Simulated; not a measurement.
# SbMnRh, r2SCAN: a self-consistent calculation at fixed positions

Program: an electronic-structure code (development build), plane waves with its own PAW datasets. The cell is a crystal's, with a point defect. It was generated, and needn't be a real material.

## Input

Lengths are in Å, energies in eV and positions fractional. Keys for the starting density, mixing and convergence are left out.

```yaml
crystal:
  lattice:
    - [0.03596, 3.224083, 3.131936]
    - [3.239586, -0.000885, 3.16878]
    - [3.173111, 3.194452, 0.06559]
  atoms:
    - { symbol: Sb, position: [0.002884, 0.007526, 0.007385] }
    - { symbol: Mn, position: [0.29419, 0.223846, 0.262512] }
    - { symbol: Rh, position: [0.50552, 0.509642, 0.493703] }
kpoints:
  mp_grid: { grid: [5, 5, 5], shift: [0.5, 0.5, 0.5] }
magnetization:
  spin_polarized: false
scf:
  occupations: { method: fermi_dirac, width: 0.1402 }
  lower_state_search: "off"
hamiltonian:
  pseudopotentials: { kind: paw }
  xc: r2scan
basis:
  ecutwfc: 500
```

## Result

- Free energy: -16816.5109 eV per cell, -5605.5036 eV per atom (its zero depends on the PAW datasets)
- Energy extrapolated to zero smearing: -16816.3363 eV per cell
- Valence electrons: 47
- k-points at the start of the run: 63
- Spin: not polarised

Electrons near each atom are the smooth valence density's integral over a sphere (radii in Å: Sb 1.40, Mn 1.40, Rh 1.40). The spheres may overlap, only waves up to 11 Å⁻¹ are summed, and the values aren't ionic charges.

| Atom | Electrons |
|---|---|
| Sb 1 | 13.06 |
| Mn 2 | 14.40 |
| Rh 3 | 15.97 |

Long-wave Fourier components of the smooth valence density, as its integral over the cell times exp(-iG·r), in electrons:

| h k l | d, Å | Re | Im |
|---|---|---|---|
| 0 1 0 | 3.702 | -0.17 | -11.2 |
| 1 1 1 | 3.701 | 0.08 | 10.9 |
| 1 0 0 | 3.644 | -5.27 | -10.8 |
| 0 0 1 | 3.599 | -2.99 | -12.4 |
| 1 0 1 | 3.209 | 10.5 | 3.28 |
| 0 1 1 | 3.187 | 9.72 | -2.04 |
| 1 1 0 | 3.116 | 9.51 | -0.44 |
| 1 -1 0 | 2.273 | 22.3 | -3.21 |
| 1 2 1 | 2.265 | 23.0 | -2.23 |
| 1 1 2 | 2.251 | 22.5 | -3.42 |
| 2 1 1 | 2.246 | 21.9 | -5.35 |
| 0 1 -1 | 2.225 | 22.4 | 1.21 |
| 1 0 -1 | 2.193 | 22.0 | -1.99 |
| 0 2 1 | 1.940 | -2.59 | 6.68 |

This state isn't known to be the ground state.
